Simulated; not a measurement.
# Cl8Nb2, PBE: a self-consistent calculation at fixed positions

Program: an electronic-structure code (development build), plane waves with its own PAW datasets. The cell is strained, with displaced atoms. It was generated, and needn't be a real material.

## Input

Lengths are in Å, energies in eV and positions fractional. Keys for the starting density, mixing and convergence are left out.

```yaml
crystal:
  lattice:
    - [-0.038606, 6.816111, -0.092578]
    - [3.891446, -3.490266, 4.311654]
    - [4.241361, 3.444208, -4.39649]
  atoms:
    - { symbol: Cl, position: [0.674407, 0.202123, 0.840516] }
    - { symbol: Cl, position: [0.359561, 0.842646, 0.134952] }
    - { symbol: Cl, position: [0.270112, 0.764028, 0.720527] }
    - { symbol: Cl, position: [0.206739, 0.233006, 0.289324] }
    - { symbol: Cl, position: [0.759258, 0.269276, 0.289457] }
    - { symbol: Cl, position: [0.776909, 0.737323, 0.713795] }
    - { symbol: Cl, position: [0.17835, 0.202906, 0.832238] }
    - { symbol: Cl, position: [0.769644, 0.720352, 0.181357] }
    - { symbol: Nb, position: [0.257646, 0.024362, 0.98726] }
    - { symbol: Nb, position: [0.791613, 0.021345, 0.009732] }
kpoints:
  mp_grid: { grid: [4, 3, 3], shift: [0.0, 0.0, 0.5] }
magnetization:
  spin_polarized: false
scf:
  occupations: { method: fermi_dirac }
  lower_state_search: "off"
hamiltonian:
  pseudopotentials: { kind: paw }
  xc: pbe
basis:
  ecutwfc: 420
```

## Result

- Free energy: -17749.3999 eV per cell, -1774.9400 eV per atom (its zero depends on the PAW datasets)
- Energy extrapolated to zero smearing: -17749.3914 eV per cell
- Valence electrons: 82
- k-points at the start of the run: 19
- Spin: not polarised

Electrons near each atom are the smooth valence density's integral over a sphere (radii in Å: Cl 1.28, Nb 1.40). The spheres may overlap, only waves up to 11 Å⁻¹ are summed, and the values aren't ionic charges.

| Atom | Electrons |
|---|---|
| Cl 1 | 6.42 |
| Cl 2 | 6.46 |
| Cl 3 | 6.37 |
| Cl 4 | 6.37 |
| Cl 5 | 6.34 |
| Cl 6 | 6.25 |
| Cl 7 | 6.68 |
| Cl 8 | 6.20 |
| Nb 9 | 12.15 |
| Nb 10 | 11.96 |

Long-wave Fourier components of the smooth valence density, as the integral over the cell of the density times exp(-iG·r), in electrons:

| h k l | d, Å | Re | Im |
|---|---|---|---|
| 0 0 1 | 6.078 | 28.5 | 0.62 |
| 0 1 0 | 5.749 | 26.2 | -3.27 |
| 1 -1 1 | 5.416 | 2.60 | -1.02 |
| 1 0 0 | 5.272 | 1.20 | 1.08 |
| 1 -1 0 | 5.253 | 1.98 | -1.90 |
| 1 0 1 | 5.187 | 2.92 | -0.72 |
| 0 1 -1 | 4.304 | 24.6 | -3.87 |
| 0 1 1 | 4.060 | 16.5 | -0.81 |
| 1 -1 2 | 3.409 | 0.83 | 1.73 |
| 2 -1 1 | 3.407 | -14.0 | 3.58 |
| 1 0 -1 | 3.353 | -3.04 | -0.88 |
| 1 -2 1 | 3.305 | 0.32 | 2.43 |
| 1 0 2 | 3.288 | 2.31 | 0.13 |
| 1 -1 -1 | 3.287 | -1.15 | 0.18 |

This state isn't known to be the ground state.
